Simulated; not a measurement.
# NiSrLi2S4, PBEsol with spin-orbit coupling: a self-consistent calculation at fixed positions

Program: an electronic-structure code (development build), plane waves with its own PAW datasets. The cell is a known structure type with other elements put in, at an estimated volume. It was generated, and needn't be a real material.

## Input

Lengths are in Å, energies in eV and positions fractional. Keys for the starting density, mixing and convergence are left out.

```yaml
crystal:
  lattice:
    - [-3.23559553, 3.23559553, 3.84734157]
    - [3.23559553, -3.23559553, 3.84734157]
    - [3.23559553, 3.23559553, -3.84734157]
  atoms:
    - { symbol: Ni, position: [0.0, 0.0, 0.0], spin: 2, spin_axis: [0.11485, 0.95961, -0.25683] }
    - { symbol: Sr, position: [0.5, 0.5, 0.0] }
    - { symbol: Li, position: [0.25, 0.75, 0.5] }
    - { symbol: Li, position: [0.75, 0.25, 0.5] }
    - { symbol: S, position: [0.03526, 0.03526, 0.4132] }
    - { symbol: S, position: [0.96474, 0.37794, 0.0] }
    - { symbol: S, position: [0.62206, 0.62206, 0.5868] }
    - { symbol: S, position: [0.37794, 0.96474, 0.0] }
kpoints:
  mp_grid: { grid: [4, 4, 4], shift: [0.5, 0.5, 0.5] }
magnetization:
  noncollinear: true
  spin_orbit: true
scf:
  occupations: { method: fermi_dirac }
hamiltonian:
  pseudopotentials: { kind: paw_fr }
  xc: pbesol
basis:
  ecutwfc: 420
```

## Result

- Free energy: -13250.7386 eV per cell, -1656.3423 eV per atom (its zero depends on the PAW datasets)
- Energy extrapolated to zero smearing: -13250.6404 eV per cell
- Valence electrons: 58
- k-points at the start of the run: 64
- Spin: spinor wavefunctions
- Total spin moment of the cell: about (0.3, 2.3, -0.6) μB

Electrons near each atom are the smooth valence density's integral over a sphere (radii in Å: Ni 1.38, Sr 1.40, Li 1.40, S 1.32). The spheres may overlap, only waves up to 11 Å⁻¹ are summed, and the values aren't ionic charges. The spin moments are the program's own, under a smooth weight round each atom that overlaps its neighbours', so an atom can show some of a neighbour's spin and they needn't add up to the total.

| Atom | Electrons | Spin moment (x, y, z), μB |
|---|---|---|
| Ni 1 | 17.52 | 0.13, 1.11, -0.29 |
| Sr 2 | 8.03 | 0.00, 0.01, 0.00 |
| Li 3 | 2.97 | 0.00, 0.03, -0.01 |
| Li 4 | 2.97 | 0.00, 0.03, -0.01 |
| S 5 | 5.25 | 0.02, 0.18, -0.05 |
| S 6 | 5.25 | 0.02, 0.18, -0.05 |
| S 7 | 5.25 | 0.02, 0.18, -0.05 |
| S 8 | 5.25 | 0.02, 0.18, -0.05 |

Long-wave Fourier components of the smooth valence density, as its integral over the cell times exp(-iG·r), in electrons:

| h k l | d, Å | Re | Im |
|---|---|---|---|
| 0 1 -1 | 4.953 | 11.1 | 0.00 |
| 1 0 0 | 4.953 | 11.1 | 0.00 |
| 0 1 0 | 4.953 | 11.1 | 0.00 |
| 1 0 -1 | 4.953 | 11.1 | 0.00 |
| 0 0 1 | 4.576 | 19.1 | 0.00 |
| 1 -1 0 | 4.576 | 19.1 | 0.00 |
| 1 1 -1 | 3.847 | 8.43 | 0.00 |
| 1 -1 1 | 3.236 | 12.6 | 0.00 |
| 1 -1 -1 | 3.236 | 12.6 | 0.00 |
| 0 2 -1 | 2.945 | 21.2 | 7.88 |
| 1 1 0 | 2.945 | 21.2 | -7.88 |
| 1 1 -2 | 2.945 | 21.2 | -7.88 |
| 2 0 -1 | 2.945 | 21.2 | 7.88 |
| 0 1 -2 | 2.709 | 7.78 | -3.80 |

This state isn't known to be the ground state.
